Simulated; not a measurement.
# Li2Re2V2O8, PBE +U: a self-consistent calculation at fixed positions

Program: an electronic-structure code (development build), plane waves with its own PAW datasets. The cell is a known structure type with other elements put in, at an estimated volume. It was generated, and needn't be a real material.

## Input

Lengths are in Å, energies in eV and positions fractional. Keys for the starting density, mixing and convergence are left out.

```yaml
crystal:
  lattice:
    - [2.90717077, 4.40907543, 0.0]
    - [2.90717077, -4.40907543, 0.0]
    - [0.0, 0.0, -6.41847297]
  atoms:
    - { symbol: Li, position: [0.6637, 0.3363, 0.75] }
    - { symbol: Li, position: [0.3363, 0.6637, 0.25] }
    - { symbol: Re, position: [0.0, 0.0, 0.0] }
    - { symbol: Re, position: [0.0, 0.0, 0.5] }
    - { symbol: V, position: [0.35663, 0.64337, 0.75] }
    - { symbol: V, position: [0.64337, 0.35663, 0.25] }
    - { symbol: O, position: [0.72025, 0.76075, 0.75] }
    - { symbol: O, position: [0.27975, 0.23925, 0.25] }
    - { symbol: O, position: [0.76075, 0.72025, 0.25] }
    - { symbol: O, position: [0.23925, 0.27975, 0.75] }
    - { symbol: O, position: [0.246, 0.754, 0.96772] }
    - { symbol: O, position: [0.754, 0.246, 0.46772] }
    - { symbol: O, position: [0.754, 0.246, 0.03228] }
    - { symbol: O, position: [0.246, 0.754, 0.53228] }
kpoints:
  mp_grid: { grid: [4, 4, 3], shift: [0.5, 0.5, 0.0] }
magnetization:
  spin_polarized: true
scf:
  occupations: { method: fermi_dirac }
hamiltonian:
  pseudopotentials: { kind: paw }
  xc: pbe
  hubbard:
    projectors: all-electron-ortho-atomic
    sites:
      - { species: Re, l: d, u: 2.69, j: 0.87 }
      - { species: V, l: d, u: 6.59, j: 0.51 }
basis:
  ecutwfc: 420
```

## Result

- Free energy: -32498.3991 eV per cell, -2321.3142 eV per atom (its zero depends on the PAW datasets)
- Energy extrapolated to zero smearing: -32498.3658 eV per cell
- Valence electrons: 110
- k-points at the start of the run: 12
- Spin: collinear
- Total spin moment of the cell: about -2.0 μB

Electrons near each atom are the smooth valence density's integral over a sphere (radii in Å: Li 1.40, Re 1.40, V 1.40, O 0.95). The spheres may overlap, only waves up to 11 Å⁻¹ are summed, and the values aren't ionic charges. The spin moments are the program's own, from other spheres that don't overlap.

| Atom | Electrons | Spin moment, μB |
|---|---|---|
| Li 1 | 3.24 | 0.00 |
| Li 2 | 3.24 | 0.00 |
| Re 3 | 13.23 | -1.46 |
| Re 4 | 13.23 | -1.46 |
| V 5 | 14.59 | 1.12 |
| V 6 | 14.59 | 1.12 |
| O 7 | 5.77 | -0.07 |
| O 8 | 5.77 | -0.07 |
| O 9 | 5.77 | -0.07 |
| O 10 | 5.77 | -0.07 |
| O 11 | 5.78 | -0.10 |
| O 12 | 5.78 | -0.10 |
| O 13 | 5.78 | -0.10 |
| O 14 | 5.78 | -0.10 |

Long-wave Fourier components of the smooth valence density, as its integral over the cell times exp(-iG·r), in electrons:

| h k l | d, Å | Re | Im |
|---|---|---|---|
| 0 1 0 | 4.854 | 6.68 | 0.00 |
| 1 0 0 | 4.854 | 6.68 | 0.00 |
| 1 -1 0 | 4.409 | 14.0 | 0.00 |
| 0 1 1 | 3.872 | -15.7 | 0.00 |
| 0 1 -1 | 3.872 | 15.7 | 0.00 |
| 1 0 1 | 3.872 | 15.7 | 0.00 |
| 1 0 -1 | 3.872 | -15.7 | 0.00 |
| 1 -1 1 | 3.634 | -19.2 | 0.00 |
| 1 -1 -1 | 3.634 | 19.2 | 0.00 |
| 0 0 2 | 3.209 | -5.17 | 0.00 |
| 1 1 0 | 2.907 | 35.5 | 0.00 |
| 0 1 2 | 2.677 | 27.0 | 0.00 |
| 0 1 -2 | 2.677 | 27.0 | 0.00 |
| 1 0 2 | 2.677 | 27.0 | 0.00 |

This state isn't known to be the ground state.
